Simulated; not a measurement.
# Ho2Li4, PBE: a self-consistent calculation at fixed positions

Program: an electronic-structure code (development build), plane waves with its own PAW datasets. The cell is a known structure type with other elements put in, at an estimated volume. It was generated, and needn't be a real material.

## Input

Lengths are in Å, energies in eV and positions fractional. Keys for the starting density, mixing and convergence are left out.

```yaml
crystal:
  lattice:
    - [0.0, 3.65924984, 3.65924984]
    - [3.65924984, 0.0, 3.65924984]
    - [3.65924984, 3.65924984, 0.0]
  atoms:
    - { symbol: Ho, position: [0.0, 0.0, 0.0], spin: 4.0 }
    - { symbol: Ho, position: [0.25, 0.25, 0.25], spin: 4.0 }
    - { symbol: Li, position: [0.625, 0.625, 0.625], spin: 0.0 }
    - { symbol: Li, position: [0.125, 0.625, 0.625], spin: 0.0 }
    - { symbol: Li, position: [0.625, 0.625, 0.125], spin: 0.0 }
    - { symbol: Li, position: [0.625, 0.125, 0.625], spin: 0.0 }
kpoints:
  mp_grid: { grid: [4, 4, 4], shift: [0.0, 0.0, 0.0] }
magnetization:
  spin_polarized: true
scf:
  occupations: { method: gaussian, width: 0.1776 }
hamiltonian:
  pseudopotentials: { kind: paw }
  xc: pbe
basis:
  ecutwfc: 420
```

## Result

- Free energy: -23455.0333 eV per cell, -3909.1722 eV per atom (its zero depends on the PAW datasets)
- Energy extrapolated to zero smearing: -23454.9628 eV per cell
- Valence electrons: 54
- k-points at the start of the run: 36 (the crystal's symmetry wasn't imposed)
- Spin: collinear
- Total spin moment of the cell: about 7.3 μB

Electrons near each atom are the smooth valence density's integral over a sphere (radii in Å: Ho 1.40, Li 1.40). The spheres may overlap, only waves up to 11 Å⁻¹ are summed, and the values aren't ionic charges. The spin moments are the program's own, from other spheres that don't overlap.

| Atom | Electrons | Spin moment, μB |
|---|---|---|
| Ho 1 | 19.07 | 3.58 |
| Ho 2 | 19.07 | 3.58 |
| Li 3 | 3.00 | 0.00 |
| Li 4 | 3.00 | 0.00 |
| Li 5 | 3.00 | 0.00 |
| Li 6 | 3.00 | 0.00 |

Long-wave Fourier components of the smooth valence density, as its integral over the cell times exp(-iG·r), in electrons:

| h k l | d, Å | Re | Im |
|---|---|---|---|
| 0 0 1 | 4.225 | 13.1 | -13.1 |
| 0 1 0 | 4.225 | 13.1 | -13.1 |
| 1 0 0 | 4.225 | 13.1 | -13.1 |
| 1 1 1 | 4.225 | 13.1 | 13.1 |
| 0 1 -1 | 2.587 | 24.2 | 0.00 |
| 1 0 -1 | 2.587 | 24.2 | 0.00 |
| 1 1 2 | 2.587 | 24.2 | 0.00 |
| 1 2 1 | 2.587 | 24.2 | 0.00 |
| 1 -1 0 | 2.587 | 24.2 | 0.00 |
| 2 1 1 | 2.587 | 24.2 | 0.00 |
| 0 1 2 | 2.207 | 12.7 | 12.7 |
| 0 2 1 | 2.207 | 12.7 | 12.7 |
| 1 0 2 | 2.207 | 12.7 | 12.7 |
| 1 1 -1 | 2.207 | 12.7 | -12.7 |

This state isn't known to be the ground state. An open f shell has many self-consistent states, and a run often ends in a higher one.
